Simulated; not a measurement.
# Fe2N2, PBE with spin-orbit coupling: a self-consistent calculation at fixed positions

Program: an electronic-structure code (development build), plane waves with its own PAW datasets. The cell is a known structure type with other elements put in, at an estimated volume. It was generated, and needn't be a real material.

## Input

Lengths are in Å, energies in eV and positions fractional. Keys for the starting density, mixing and convergence are left out.

```yaml
crystal:
  lattice:
    - [0.0, 2.031974, 2.031974]
    - [2.031974, 0.0, 2.031974]
    - [4.063948, 4.063948, 0.0]
  atoms:
    - { symbol: Fe, position: [0.0, 0.0, 0.0], spin: 4, spin_axis: [0.70711, 0.70711, 0.0] }
    - { symbol: Fe, position: [0.0, 0.0, 0.5], spin: 4, spin_axis: [0.70711, 0.70711, 0.0] }
    - { symbol: "N", position: [0.5, 0.5, 0.25] }
    - { symbol: "N", position: [0.5, 0.5, 0.75] }
kpoints:
  mp_grid: { grid: [8, 8, 4], shift: [0.0, 0.0, 0.5] }
magnetization:
  noncollinear: true
  spin_orbit: true
scf:
  occupations: { method: fermi_dirac }
hamiltonian:
  pseudopotentials: { kind: paw_fr }
  xc: pbe
basis:
  ecutwfc: 420
```

## Result

- Free energy: -9728.3880 eV per cell, -2432.0970 eV per atom (its zero depends on the PAW datasets)
- Energy extrapolated to zero smearing: -9728.3147 eV per cell
- Valence electrons: 42
- k-points at the start of the run: 72
- Spin: spinor wavefunctions
- Total spin moment of the cell: about (3.2, 3.2, 0.0) μB

Electrons near each atom are the smooth valence density's integral over a sphere (radii in Å: Fe 1.40, N 1.02). The spheres may overlap, only waves up to 11 Å⁻¹ are summed, and the values aren't ionic charges. The spin moments are the program's own, under a smooth weight round each atom that overlaps its neighbours', so an atom can show some of a neighbour's spin and they needn't add up to the total.

| Atom | Electrons | Spin moment (x, y, z), μB |
|---|---|---|
| Fe 1 | 16.39 | 1.47, 1.47, 0.00 |
| Fe 2 | 16.39 | 1.47, 1.47, 0.00 |
| N 3 | 4.98 | 0.35, 0.35, 0.00 |
| N 4 | 4.98 | 0.35, 0.35, 0.00 |

Long-wave Fourier components of the smooth valence density, as its integral over the cell times exp(-iG·r), in electrons:

| h k l | d, Å | Re | Im |
|---|---|---|---|
| 0 0 2 | 2.346 | 14.1 | 0.00 |
| 0 1 0 | 2.346 | 14.0 | 0.00 |
| 1 0 0 | 2.346 | 14.0 | 0.00 |
| 1 1 2 | 2.346 | 14.1 | 0.00 |
| 0 1 2 | 2.032 | 21.2 | 0.00 |
| 1 0 2 | 2.032 | 21.2 | 0.00 |
| 1 1 0 | 2.032 | 21.2 | 0.00 |
| 0 1 -2 | 1.437 | 12.9 | 0.00 |
| 1 0 -2 | 1.437 | 12.9 | 0.00 |
| 1 1 4 | 1.437 | 12.9 | 0.00 |
| 1 2 2 | 1.437 | 12.9 | 0.00 |
| 1 -1 0 | 1.437 | 12.9 | 0.00 |
| 2 1 2 | 1.437 | 12.9 | 0.00 |
| 0 1 4 | 1.225 | 7.31 | 0.00 |

This state isn't known to be the ground state.
